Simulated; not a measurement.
# Ga2S4Tl2, r2SCAN: a self-consistent calculation at fixed positions

Program: an electronic-structure code (development build), plane waves with its own PAW datasets. The cell is a known structure type with other elements put in, at an estimated volume. It was generated, and needn't be a real material.

## Input

Lengths are in Å, energies in eV and positions fractional. Keys for the starting density, mixing and convergence are left out.

```yaml
crystal:
  lattice:
    - [0.0, 0.0, 6.289722]
    - [3.86133, -3.86133, 3.144861]
    - [3.86133, 3.86133, -3.144861]
  atoms:
    - { symbol: Ga, position: [0.75, 0.5, 0.5] }
    - { symbol: Ga, position: [0.25, 0.5, 0.5] }
    - { symbol: S, position: [0.67, 0.5, 0.84] }
    - { symbol: S, position: [0.17, 0.16, 0.5] }
    - { symbol: S, position: [0.33, 0.5, 0.16] }
    - { symbol: S, position: [0.83, 0.84, 0.5] }
    - { symbol: Tl, position: [0.25, 0.0, 0.0] }
    - { symbol: Tl, position: [0.75, 0.0, 0.0] }
kpoints:
  mp_grid: { grid: [4, 4, 4], shift: [0.0, 0.5, 0.5] }
magnetization:
  spin_polarized: false
scf:
  occupations: { method: fermi_dirac, width: 0.056 }
  lower_state_search: "off"
hamiltonian:
  pseudopotentials: { kind: paw }
  xc: r2scan
basis:
  ecutwfc: 500
```

## Result

- Free energy: -34126.2084 eV per cell, -4265.7760 eV per atom (its zero depends on the PAW datasets)
- Energy extrapolated to zero smearing: -34126.2084 eV per cell
- Valence electrons: 76
- k-points at the start of the run: 11
- Spin: not polarised

Electrons near each atom are the smooth valence density's integral over a sphere (radii in Å: Ga 1.40, S 1.32, Tl 1.40). The spheres may overlap, only waves up to 11 Å⁻¹ are summed, and the values aren't ionic charges.

| Atom | Electrons |
|---|---|
| Ga 1 | 11.92 |
| Ga 2 | 11.92 |
| S 3 | 5.26 |
| S 4 | 5.26 |
| S 5 | 5.26 |
| S 6 | 5.26 |
| Tl 7 | 11.20 |
| Tl 8 | 11.20 |

Long-wave Fourier components of the smooth valence density, as the integral over the cell of the density times exp(-iG·r), in electrons:

| h k l | d, Å | Re | Im |
|---|---|---|---|
| 0 0 1 | 5.461 | -6.09 | 0.00 |
| 0 1 0 | 5.461 | -6.09 | 0.00 |
| 0 1 1 | 3.861 | 29.6 | 0.00 |
| 0 1 -1 | 3.861 | 29.6 | 0.00 |
| 2 1 -1 | 3.145 | -21.3 | 0.00 |
| 1 1 1 | 3.027 | 7.96 | 0.00 |
| 1 0 1 | 3.027 | -7.96 | 0.00 |
| 1 0 -2 | 3.027 | 7.96 | 0.00 |
| 1 1 -2 | 3.027 | -7.96 | 0.00 |
| 1 2 0 | 3.027 | -7.96 | 0.00 |
| 1 2 -1 | 3.027 | 7.96 | 0.00 |
| 1 -1 0 | 3.027 | 7.96 | 0.00 |
| 1 -1 -1 | 3.027 | -7.96 | 0.00 |
| 0 0 2 | 2.730 | 31.8 | 0.00 |

This state isn't known to be the ground state.
